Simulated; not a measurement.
# Sr2Cu2O4, PBE +U: a self-consistent calculation at fixed positions

Program: an electronic-structure code (development build), plane waves with its own PAW datasets. The cell is strained, with displaced atoms. It was generated, and needn't be a real material.

## Input

Lengths are in Å, energies in eV and positions fractional. Keys for the starting density, mixing and convergence are left out.

```yaml
crystal:
  lattice:
    - [3.563148, -0.012071, 0.012575]
    - [1.809215, -8.254087, 0.021991]
    - [-0.01383, 0.007543, -3.967917]
  atoms:
    - { symbol: Sr, position: [0.300296, 0.300924, 0.745337] }
    - { symbol: Sr, position: [0.656561, 0.643691, 0.278021] }
    - { symbol: Cu, position: [0.118772, 0.868859, 0.741315], spin: 1.0 }
    - { symbol: Cu, position: [0.938313, 0.130148, 0.207934], spin: 1.0 }
    - { symbol: O, position: [0.972088, 0.10047, 0.800829] }
    - { symbol: O, position: [0.037818, 0.873862, 0.223374] }
    - { symbol: O, position: [0.23799, 0.652769, 0.782653] }
    - { symbol: O, position: [0.809451, 0.359027, 0.249712] }
kpoints:
  mp_grid: { grid: [5, 3, 5], shift: [0.0, 0.5, 0.0] }
magnetization:
  spin_polarized: true
scf:
  occupations: { method: fermi_dirac }
hamiltonian:
  pseudopotentials: { kind: paw }
  xc: pbe
  hubbard:
    projectors: all-electron-ortho-atomic
    sites: [{ species: Cu, l: d, u_eff: 6.86 }]
basis:
  ecutwfc: 420
```

## Result

- Free energy: -22607.5109 eV per cell, -2825.9389 eV per atom (its zero depends on the PAW datasets)
- Energy extrapolated to zero smearing: -22607.4973 eV per cell
- Valence electrons: 82
- k-points at the start of the run: 38
- Spin: collinear
- Total spin moment of the cell: about -0.4 μB

Electrons near each atom are the smooth valence density's integral over a sphere (radii in Å: Sr 1.40, Cu 1.40, O 0.95). The spheres may overlap, only waves up to 11 Å⁻¹ are summed, and the values aren't ionic charges. The spin moments are the program's own, from other spheres that don't overlap.

| Atom | Electrons | Spin moment, μB |
|---|---|---|
| Sr 1 | 8.15 | 0.00 |
| Sr 2 | 8.18 | -0.01 |
| Cu 3 | 19.34 | 0.25 |
| Cu 4 | 19.72 | -0.37 |
| O 5 | 5.83 | -0.11 |
| O 6 | 5.58 | -0.04 |
| O 7 | 5.65 | 0.02 |
| O 8 | 5.64 | -0.08 |

Long-wave Fourier components of the smooth valence density, as its integral over the cell times exp(-iG·r), in electrons:

| h k l | d, Å | Re | Im |
|---|---|---|---|
| 0 1 0 | 8.248 | 18.3 | -0.34 |
| 0 2 0 | 4.124 | -10.2 | -1.96 |
| 0 0 1 | 3.968 | 5.61 | 0.26 |
| 0 1 -1 | 3.581 | 18.3 | -6.39 |
| 0 1 1 | 3.570 | -10.1 | -1.04 |
| 1 1 0 | 3.487 | 38.0 | -8.01 |
| 1 0 0 | 3.478 | 32.5 | -5.83 |
| 1 2 0 | 2.999 | 15.9 | 4.28 |
| 1 -1 0 | 2.981 | 11.6 | -0.91 |
| 0 2 -1 | 2.865 | 18.2 | -3.22 |
| 0 2 1 | 2.854 | -17.7 | -7.23 |
| 0 3 0 | 2.749 | -10.9 | 2.00 |
| 1 1 -1 | 2.630 | 20.0 | -1.49 |
| 1 0 -1 | 2.623 | -22.2 | 3.18 |

This state isn't known to be the ground state.
